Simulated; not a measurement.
# Sn2As2Na2, PBE with spin-orbit coupling: a self-consistent calculation at fixed positions

Program: an electronic-structure code (development build), plane waves with its own PAW datasets. The cell matches entry 4003855 of the Crystallography Open Database, at 1.038 times its volume per atom.

## Input

Lengths are in Å, energies in eV and positions fractional. Keys for the starting density, mixing and convergence are left out.

```yaml
crystal:
  lattice:
    - [2.032925, 3.521127, 0.0]
    - [-2.032925, 3.521127, 0.0]
    - [0.0, 0.0, 11.915016]
  atoms:
    - { symbol: Sn, position: [0.0, 0.0, 0.35787] }
    - { symbol: Sn, position: [0.0, 0.0, 0.85787] }
    - { symbol: As, position: [0.33333, 0.33334, 0.4737] }
    - { symbol: As, position: [0.66667, 0.66666, 0.9737] }
    - { symbol: Na, position: [0.66667, 0.66666, 0.6437] }
    - { symbol: Na, position: [0.33333, 0.33334, 0.1437] }
kpoints:
  mp_grid: { grid: [5, 5, 2], shift: [0.0, 0.0, 0.0] }
magnetization:
  noncollinear: true
  spin_orbit: true
scf:
  occupations: { method: cold, width: 0.0247 }
hamiltonian:
  pseudopotentials: { kind: paw_fr }
  xc: pbe
basis:
  ecutwfc: 420
```

## Result

- Free energy: -24740.0298 eV per cell, -4123.3383 eV per atom (its zero depends on the PAW datasets)
- Energy extrapolated to zero smearing: -24740.0298 eV per cell
- Valence electrons: 76
- k-points at the start of the run: 10
- Spin: spinor wavefunctions, with every site's spin moment under 0.01 μB

Electrons near each atom are the smooth valence density's integral over a sphere (radii in Å: Sn 1.40, As 1.40, Na 1.40). The spheres may overlap, only waves up to 11 Å⁻¹ are summed, and the values aren't ionic charges.

| Atom | Electrons |
|---|---|
| Sn 1 | 12.22 |
| Sn 2 | 12.22 |
| As 3 | 14.04 |
| As 4 | 14.04 |
| Na 5 | 8.20 |
| Na 6 | 8.20 |

Long-wave Fourier components of the smooth valence density, as its integral over the cell times exp(-iG·r), in electrons:

| h k l | d, Å | Re | Im |
|---|---|---|---|
| 0 0 2 | 5.957 | 16.5 | 16.2 |
| 0 1 0 | 3.521 | 0.39 | 0.00 |
| 1 0 0 | 3.521 | 0.39 | 0.00 |
| 1 1 0 | 3.521 | 0.39 | 0.00 |
| 1 1 1 | 3.377 | 12.5 | -11.2 |
| 1 1 -1 | 3.377 | -12.5 | -11.2 |
| 0 1 1 | 3.377 | -12.5 | 11.2 |
| 0 1 -1 | 3.377 | 12.5 | 11.2 |
| 1 0 1 | 3.377 | -12.5 | 11.2 |
| 1 0 -1 | 3.377 | 12.5 | 11.2 |
| 0 1 2 | 3.031 | -11.7 | 19.2 |
| 0 1 -2 | 3.031 | -11.7 | -19.2 |
| 1 0 2 | 3.031 | -11.7 | 19.2 |
| 1 0 -2 | 3.031 | -11.7 | -19.2 |

This state isn't known to be the ground state.
